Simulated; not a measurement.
# Al4C2, RPBE: a self-consistent calculation at fixed positions

Program: an electronic-structure code (development build), plane waves with its own PAW datasets. The cell is a known structure type with other elements put in, then strained and with its atoms displaced. It was generated, and needn't be a real material.

## Input

Lengths are in Å, energies in eV and positions fractional. Keys for the starting density, mixing and convergence are left out.

```yaml
crystal:
  lattice:
    - [0.002785, 3.378708, 3.368649]
    - [3.380555, 0.009677, 3.361757]
    - [3.392447, 3.383708, -0.002215]
  atoms:
    - { symbol: Al, position: [0.638535, 0.580812, 0.62558] }
    - { symbol: Al, position: [0.130591, 0.584357, 0.594911] }
    - { symbol: Al, position: [0.589827, 0.648945, 0.143178] }
    - { symbol: Al, position: [0.65743, 0.12075, 0.609993] }
    - { symbol: C, position: [0.982082, 0.071339, 0.968772] }
    - { symbol: C, position: [0.185397, 0.290667, 0.233673] }
kpoints:
  mp_grid: { grid: [5, 5, 5], shift: [0.5, 0.0, 0.5] }
magnetization:
  spin_polarized: false
scf:
  occupations: { method: fermi_dirac }
  lower_state_search: "off"
hamiltonian:
  pseudopotentials: { kind: paw }
  xc: rpbe
basis:
  ecutwfc: 420
```

## Result

- Free energy: -2653.6256 eV per cell, -442.2709 eV per atom (its zero depends on the PAW datasets)
- Energy extrapolated to zero smearing: -2653.5853 eV per cell
- Valence electrons: 20
- k-points at the start of the run: 63
- Spin: not polarised

Electrons near each atom are the smooth valence density's integral over a sphere (radii in Å: Al 1.40, C 1.06). The spheres may overlap, only waves up to 11 Å⁻¹ are summed, and the values aren't ionic charges.

| Atom | Electrons |
|---|---|
| Al 1 | 2.70 |
| Al 2 | 2.70 |
| Al 3 | 2.63 |
| Al 4 | 2.67 |
| C 5 | 3.23 |
| C 6 | 3.22 |

Long-wave Fourier components of the smooth valence density, as its integral over the cell times exp(-iG·r), in electrons:

| h k l | d, Å | Re | Im |
|---|---|---|---|
| 0 0 1 | 3.905 | 1.16 | -1.04 |
| 1 1 1 | 3.902 | 0.64 | 0.79 |
| 1 0 0 | 3.898 | 2.44 | -0.73 |
| 0 1 0 | 3.887 | 0.04 | -2.78 |
| 0 1 1 | 3.385 | 0.71 | -0.16 |
| 1 0 1 | 3.376 | -0.14 | -0.46 |
| 1 1 0 | 3.366 | 0.10 | -1.21 |
| 1 1 2 | 2.396 | 3.38 | 0.73 |
| 1 0 -1 | 2.390 | 3.37 | 0.25 |
| 2 1 1 | 2.385 | 3.10 | 0.92 |
| 1 -1 0 | 2.385 | 2.77 | 1.76 |
| 1 2 1 | 2.384 | 3.16 | -0.83 |
| 0 1 -1 | 2.382 | 2.97 | -1.51 |
| 0 1 2 | 2.043 | 0.91 | 0.86 |

This state isn't known to be the ground state.
